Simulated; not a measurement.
# BaMg4Ge3, PBE: a self-consistent calculation at fixed positions

Program: an electronic-structure code (development build), plane waves with its own PAW datasets. The cell is strained, with displaced atoms. It was generated, and needn't be a real material.

## Input

Lengths are in Å, energies in eV and positions fractional. Keys for the starting density, mixing and convergence are left out.

```yaml
crystal:
  lattice:
    - [4.645448, -0.019504, -0.005945]
    - [-0.019504, 4.692613, 0.085114]
    - [-0.011222, 0.160657, 8.804776]
  atoms:
    - { symbol: Ba, position: [0.018889, 0.981531, 0.006655] }
    - { symbol: Mg, position: [0.006636, 0.518399, 0.318479] }
    - { symbol: Mg, position: [0.521426, 0.004752, 0.315805] }
    - { symbol: Mg, position: [0.99925, 0.483079, 0.683111] }
    - { symbol: Mg, position: [0.491864, 0.995427, 0.679693] }
    - { symbol: Ge, position: [0.004374, 0.004048, 0.50346] }
    - { symbol: Ge, position: [0.508858, 0.506131, 0.153774] }
    - { symbol: Ge, position: [0.498693, 0.484223, 0.853009] }
kpoints:
  mp_grid: { grid: [4, 4, 2], shift: [0.0, 0.0, 0.0] }
magnetization:
  spin_polarized: false
scf:
  occupations: { method: fermi_dirac }
  lower_state_search: "off"
hamiltonian:
  pseudopotentials: { kind: paw }
  xc: pbe
basis:
  ecutwfc: 420
```

## Result

- Free energy: -26532.8312 eV per cell, -3316.6039 eV per atom (its zero depends on the PAW datasets)
- Energy extrapolated to zero smearing: -26532.7995 eV per cell
- Valence electrons: 92
- k-points at the start of the run: 20
- Spin: not polarised

Electrons near each atom are the smooth valence density's integral over a sphere (radii in Å: Ba 1.40, Mg 1.40, Ge 1.40). The spheres may overlap, only waves up to 11 Å⁻¹ are summed, and the values aren't ionic charges.

| Atom | Electrons |
|---|---|
| Ba 1 | 7.38 |
| Mg 2 | 8.92 |
| Mg 3 | 8.93 |
| Mg 4 | 8.91 |
| Mg 5 | 8.91 |
| Ge 6 | 12.98 |
| Ge 7 | 12.98 |
| Ge 8 | 12.94 |

Long-wave Fourier components of the smooth valence density, as the integral over the cell of the density times exp(-iG·r), in electrons:

| h k l | d, Å | Re | Im |
|---|---|---|---|
| 0 0 1 | 8.800 | -4.71 | -0.47 |
| 0 1 0 | 4.690 | -5.62 | -0.24 |
| 1 0 0 | 4.645 | -5.70 | -0.10 |
| 0 0 2 | 4.400 | -11.6 | -0.87 |
| 0 1 1 | 4.203 | -16.9 | 0.67 |
| 1 0 -1 | 4.112 | -20.9 | -0.53 |
| 1 0 1 | 4.104 | -17.7 | 0.21 |
| 0 1 -1 | 4.078 | -21.8 | 0.23 |
| 1 -1 0 | 3.314 | 5.16 | -1.25 |
| 1 1 0 | 3.287 | 5.25 | 0.54 |
| 0 1 2 | 3.269 | 21.1 | -1.05 |
| 1 0 -2 | 3.198 | 20.3 | -0.52 |
| 1 0 2 | 3.191 | 19.9 | -1.79 |
| 0 1 -2 | 3.152 | 19.5 | 1.62 |

This state isn't known to be the ground state.
